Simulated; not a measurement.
# Ca2Al2F10, PBE: a self-consistent calculation at fixed positions

Program: an electronic-structure code (development build), plane waves with its own PAW datasets. The cell is strained, with displaced atoms. It was generated, and needn't be a real material.

## Input

Lengths are in Å, energies in eV and positions fractional. Keys for the starting density, mixing and convergence are left out.

```yaml
crystal:
  lattice:
    - [4.308117, 3.101372, 0.002508]
    - [4.341552, -3.147483, 0.007751]
    - [3.080375, -0.010936, -6.641185]
  atoms:
    - { symbol: Ca, position: [0.545665, 0.451875, 0.757765] }
    - { symbol: Ca, position: [0.462689, 0.551201, 0.248542] }
    - { symbol: Al, position: [0.994661, 0.991914, 0.003978] }
    - { symbol: Al, position: [0.000844, 0.999176, 0.489798] }
    - { symbol: F, position: [0.929427, 0.06305, 0.741609] }
    - { symbol: F, position: [0.058482, 0.927798, 0.261384] }
    - { symbol: F, position: [0.737014, 0.303853, 0.017285] }
    - { symbol: F, position: [0.713491, 0.26979, 0.465703] }
    - { symbol: F, position: [0.280311, 0.679904, 0.966155] }
    - { symbol: F, position: [0.286107, 0.736501, 0.532995] }
    - { symbol: F, position: [0.767944, 0.802318, 0.113121] }
    - { symbol: F, position: [0.19196, 0.232478, 0.389888] }
    - { symbol: F, position: [0.232188, 0.191891, 0.872521] }
    - { symbol: F, position: [0.780668, 0.750694, 0.61044] }
kpoints:
  mp_grid: { grid: [4, 4, 3], shift: [0.5, 0.0, 0.0] }
magnetization:
  spin_polarized: false
scf:
  occupations: { method: cold, width: 0.0204 }
  lower_state_search: "off"
hamiltonian:
  pseudopotentials: { kind: paw }
  xc: pbe
basis:
  ecutwfc: 420
```

## Result

- Free energy: -12815.6711 eV per cell, -915.4051 eV per atom (its zero depends on the PAW datasets)
- Energy extrapolated to zero smearing: -12815.6711 eV per cell
- Valence electrons: 96
- k-points at the start of the run: 24
- Spin: not polarised

Electrons near each atom are the smooth valence density's integral over a sphere (radii in Å: Ca 1.40, Al 1.40, F 0.96). The spheres may overlap, only waves up to 11 Å⁻¹ are summed, and the values aren't ionic charges.

| Atom | Electrons |
|---|---|
| Ca 1 | 8.69 |
| Ca 2 | 8.52 |
| Al 3 | 4.86 |
| Al 4 | 5.47 |
| F 5 | 6.80 |
| F 6 | 6.83 |
| F 7 | 6.80 |
| F 8 | 6.81 |
| F 9 | 6.78 |
| F 10 | 6.80 |
| F 11 | 6.83 |
| F 12 | 6.82 |
| F 13 | 6.79 |
| F 14 | 6.78 |

Long-wave Fourier components of the smooth valence density, as its integral over the cell times exp(-iG·r), in electrons:

| h k l | d, Å | Re | Im |
|---|---|---|---|
| 0 0 1 | 6.645 | -0.90 | 1.04 |
| 0 1 0 | 4.914 | -1.02 | 0.40 |
| 1 0 0 | 4.864 | 0.32 | 1.26 |
| 0 1 1 | 4.562 | 3.19 | -0.49 |
| 1 0 1 | 4.530 | -4.93 | -0.48 |
| 1 1 1 | 4.250 | 0.86 | 1.39 |
| 1 1 0 | 3.925 | 28.8 | -1.70 |
| 0 1 -1 | 3.534 | -6.47 | 0.24 |
| 1 0 -1 | 3.512 | 1.29 | 1.38 |
| 0 0 2 | 3.322 | 1.92 | 2.07 |
| 1 1 2 | 3.313 | 3.42 | 2.07 |
| 0 1 2 | 3.163 | 19.9 | 0.00 |
| 1 0 2 | 3.154 | 20.1 | 1.12 |
| 1 -1 0 | 3.124 | 19.9 | 0.86 |

This state isn't known to be the ground state.
